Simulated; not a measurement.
# BaF2, B3LYP: a self-consistent calculation at fixed positions

Program: an electronic-structure code (development build), plane waves with its own PAW datasets. The system is an isolated atom, molecule or cluster in a periodic box.

## Input

Lengths are in Å, energies in eV and positions fractional. Keys for the starting density, mixing and convergence are left out.

```yaml
crystal:
  lattice:
    - [8.89627, 0.0, 0.0]
    - [0.0, 8.957453, 0.0]
    - [0.0, 0.0, 10.871877]
  atoms:
    - { symbol: Ba, position: [0.411328285, 0.42792428, 0.4462777] }
    - { symbol: F, position: [0.502065557, 0.408518728, 0.663417141] }
    - { symbol: F, position: [0.588671715, 0.591481272, 0.336582859] }
kpoints:
  mp_grid: { grid: [1, 1, 1], shift: [0, 0, 0] }
magnetization:
  spin_polarized: false
scf:
  occupations: { method: fermi_dirac }
hamiltonian:
  pseudopotentials: { kind: paw }
  xc: b3lyp
basis:
  ecutwfc: 420
```

## Result

- Free energy: -7589.8831 eV per cell, -2529.9610 eV per atom (its zero depends on the PAW datasets)
- Valence electrons: 24
- k-points at the start of the run: 1
- Spin: not polarised

Electrons near each atom are the smooth valence density's integral over a sphere (radii in Å: Ba 1.40, F 0.96). The spheres may overlap, only waves up to 11 Å⁻¹ are summed, and the values aren't ionic charges.

| Atom | Electrons |
|---|---|
| Ba 1 | 7.30 |
| F 2 | 6.65 |
| F 3 | 6.66 |

Long-wave Fourier components of the smooth valence density, as its integral over the cell times exp(-iG·r), in electrons:

| h k l | d, Å | Re | Im |
|---|---|---|---|
| 0 0 1 | 10.872 | -15.3 | -2.64 |
| 0 1 0 | 8.957 | -19.4 | -3.41 |
| 1 0 0 | 8.896 | -20.3 | -0.11 |
| 0 1 1 | 6.913 | 18.1 | 5.19 |
| 0 1 -1 | 6.913 | 6.73 | 0.84 |
| 1 0 1 | 6.885 | 14.6 | 2.70 |
| 1 0 -1 | 6.885 | 10.8 | 0.49 |
| 1 1 0 | 6.312 | 12.8 | 3.29 |
| 1 -1 0 | 6.312 | 20.1 | -3.07 |
| 1 1 1 | 5.459 | -14.5 | -2.60 |
| 1 1 -1 | 5.459 | -1.09 | -5.22 |
| 1 -1 1 | 5.459 | -9.12 | -1.88 |
| 1 -1 -1 | 5.459 | -16.4 | 4.45 |
| 0 0 2 | 5.436 | -1.38 | 4.05 |

This state isn't known to be the ground state.
